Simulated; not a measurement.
# Cs3GaF6, r2SCAN: a self-consistent calculation at fixed positions

Program: an electronic-structure code (development build), plane waves with its own PAW datasets. The cell is strained, with displaced atoms. It was generated, and needn't be a real material.

## Input

Lengths are in Å, energies in eV and positions fractional. Keys for the starting density, mixing and convergence are left out.

```yaml
crystal:
  lattice:
    - [0.072764, 4.861112, 4.729973]
    - [4.634728, 0.149592, 4.653145]
    - [4.734465, 4.884021, 0.049855]
  atoms:
    - { symbol: Cs, position: [0.725687, 0.729303, 0.748175] }
    - { symbol: Cs, position: [0.249184, 0.240186, 0.242911] }
    - { symbol: Cs, position: [0.954444, 0.997347, 0.994047] }
    - { symbol: Ga, position: [0.477381, 0.526901, 0.496886] }
    - { symbol: F, position: [0.302564, 0.746383, 0.65443] }
    - { symbol: F, position: [0.70596, 0.268063, 0.745262] }
    - { symbol: F, position: [0.706081, 0.294073, 0.293099] }
    - { symbol: F, position: [0.31903, 0.673954, 0.295254] }
    - { symbol: F, position: [0.697053, 0.746571, 0.278068] }
    - { symbol: F, position: [0.290762, 0.330812, 0.700962] }
kpoints:
  mp_grid: { grid: [4, 4, 4], shift: [0.5, 0.0, 0.0] }
magnetization:
  spin_polarized: false
scf:
  occupations: { method: fermi_dirac }
  lower_state_search: "off"
hamiltonian:
  pseudopotentials: { kind: paw }
  xc: r2scan
basis:
  ecutwfc: 500
```

## Result

- Free energy: -25717.9052 eV per cell, -2571.7905 eV per atom (its zero depends on the PAW datasets)
- Energy extrapolated to zero smearing: -25717.9052 eV per cell
- Valence electrons: 82
- k-points at the start of the run: 32
- Spin: not polarised

Electrons near each atom are the smooth valence density's integral over a sphere (radii in Å: Cs 1.40, Ga 1.40, F 0.96). The spheres may overlap, only waves up to 11 Å⁻¹ are summed, and the values aren't ionic charges.

| Atom | Electrons |
|---|---|
| Cs 1 | 6.67 |
| Cs 2 | 6.69 |
| Cs 3 | 6.80 |
| Ga 4 | 13.53 |
| F 5 | 6.80 |
| F 6 | 6.72 |
| F 7 | 6.72 |
| F 8 | 6.80 |
| F 9 | 6.75 |
| F 10 | 6.78 |

Long-wave Fourier components of the smooth valence density, as its integral over the cell times exp(-iG·r), in electrons:

| h k l | d, Å | Re | Im |
|---|---|---|---|
| 1 1 1 | 5.532 | -14.8 | 2.96 |
| 0 0 1 | 5.457 | -15.4 | -0.87 |
| 1 0 0 | 5.422 | -18.3 | 0.48 |
| 0 1 0 | 5.306 | -14.3 | 2.21 |
| 1 0 1 | 4.794 | 19.5 | 7.74 |
| 1 1 0 | 4.665 | 20.0 | 1.08 |
| 0 1 1 | 4.646 | 20.0 | -4.58 |
| 1 1 2 | 3.399 | 12.3 | 2.46 |
| 2 1 1 | 3.389 | 11.8 | 7.26 |
| 1 0 -1 | 3.303 | 12.8 | 4.84 |
| 0 1 -1 | 3.299 | 10.8 | -4.65 |
| 1 2 1 | 3.281 | 11.1 | 8.35 |
| 1 -1 0 | 3.277 | 11.1 | 8.21 |
| 2 1 2 | 2.925 | -8.39 | -2.08 |

This state isn't known to be the ground state.
